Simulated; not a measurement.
# PdCs2I6, r2SCAN: a self-consistent calculation at fixed positions

Program: an electronic-structure code (development build), plane waves with its own PAW datasets. The cell matches entry 4300058 of the Crystallography Open Database, at 1.028 times its volume per atom.

## Input

Lengths are in Å, energies in eV and positions fractional. Keys for the starting density, mixing and convergence are left out.

```yaml
crystal:
  lattice:
    - [-4.534424, 4.534424, 4.662076]
    - [4.534424, -4.534424, 4.662076]
    - [4.534424, 4.534424, -4.662076]
  atoms:
    - { symbol: Pd, position: [0.0, 0.0, 0.0] }
    - { symbol: Cs, position: [0.75, 0.25, 0.5] }
    - { symbol: Cs, position: [0.25, 0.75, 0.5] }
    - { symbol: I, position: [0.79379, 0.79379, 0.58758] }
    - { symbol: I, position: [0.79379, 0.20621, 0.0] }
    - { symbol: I, position: [0.20621, 0.20621, 0.41242] }
    - { symbol: I, position: [0.20621, 0.79379, 0.0] }
    - { symbol: I, position: [0.65006, 0.65006, 0.0] }
    - { symbol: I, position: [0.34994, 0.34994, 0.0] }
kpoints:
  mp_grid: { grid: [3, 3, 3], shift: [0.0, 0.0, 0.0] }
magnetization:
  spin_polarized: false
scf:
  occupations: { method: fermi_dirac, width: 0.0528 }
  lower_state_search: "off"
hamiltonian:
  pseudopotentials: { kind: paw }
  xc: r2scan
basis:
  ecutwfc: 500
```

## Result

- Free energy: -63534.0447 eV per cell, -7059.3383 eV per atom (its zero depends on the PAW datasets)
- Energy extrapolated to zero smearing: -63534.0447 eV per cell
- Valence electrons: 138
- k-points at the start of the run: 6
- Spin: not polarised

Electrons near each atom are the smooth valence density's integral over a sphere (radii in Å: Pd 1.40, Cs 1.40, I 1.40). The spheres may overlap, only waves up to 11 Å⁻¹ are summed, and the values aren't ionic charges.

| Atom | Electrons |
|---|---|
| Pd 1 | 17.25 |
| Cs 2 | 6.68 |
| Cs 3 | 6.68 |
| I 4 | 15.11 |
| I 5 | 15.11 |
| I 6 | 15.11 |
| I 7 | 15.11 |
| I 8 | 14.99 |
| I 9 | 14.99 |

Long-wave Fourier components of the smooth valence density, as its integral over the cell times exp(-iG·r), in electrons:

| h k l | d, Å | Re | Im |
|---|---|---|---|
| 0 1 0 | 6.501 | 15.0 | 0.00 |
| 0 1 -1 | 6.501 | 15.0 | 0.00 |
| 1 0 0 | 6.501 | 15.0 | 0.00 |
| 1 0 -1 | 6.501 | 15.0 | 0.00 |
| 0 0 1 | 6.413 | 36.8 | 0.00 |
| 1 -1 0 | 6.413 | 36.8 | 0.00 |
| 1 1 -1 | 4.662 | 49.2 | 0.00 |
| 1 -1 1 | 4.534 | 6.11 | 0.00 |
| 1 -1 -1 | 4.534 | 6.11 | 0.00 |
| 0 2 -1 | 3.771 | 18.1 | 0.00 |
| 1 1 0 | 3.771 | 18.1 | 0.00 |
| 1 1 -2 | 3.771 | 18.1 | 0.00 |
| 2 0 -1 | 3.771 | 18.1 | 0.00 |
| 0 1 1 | 3.719 | -11.6 | 0.00 |

This state isn't known to be the ground state.
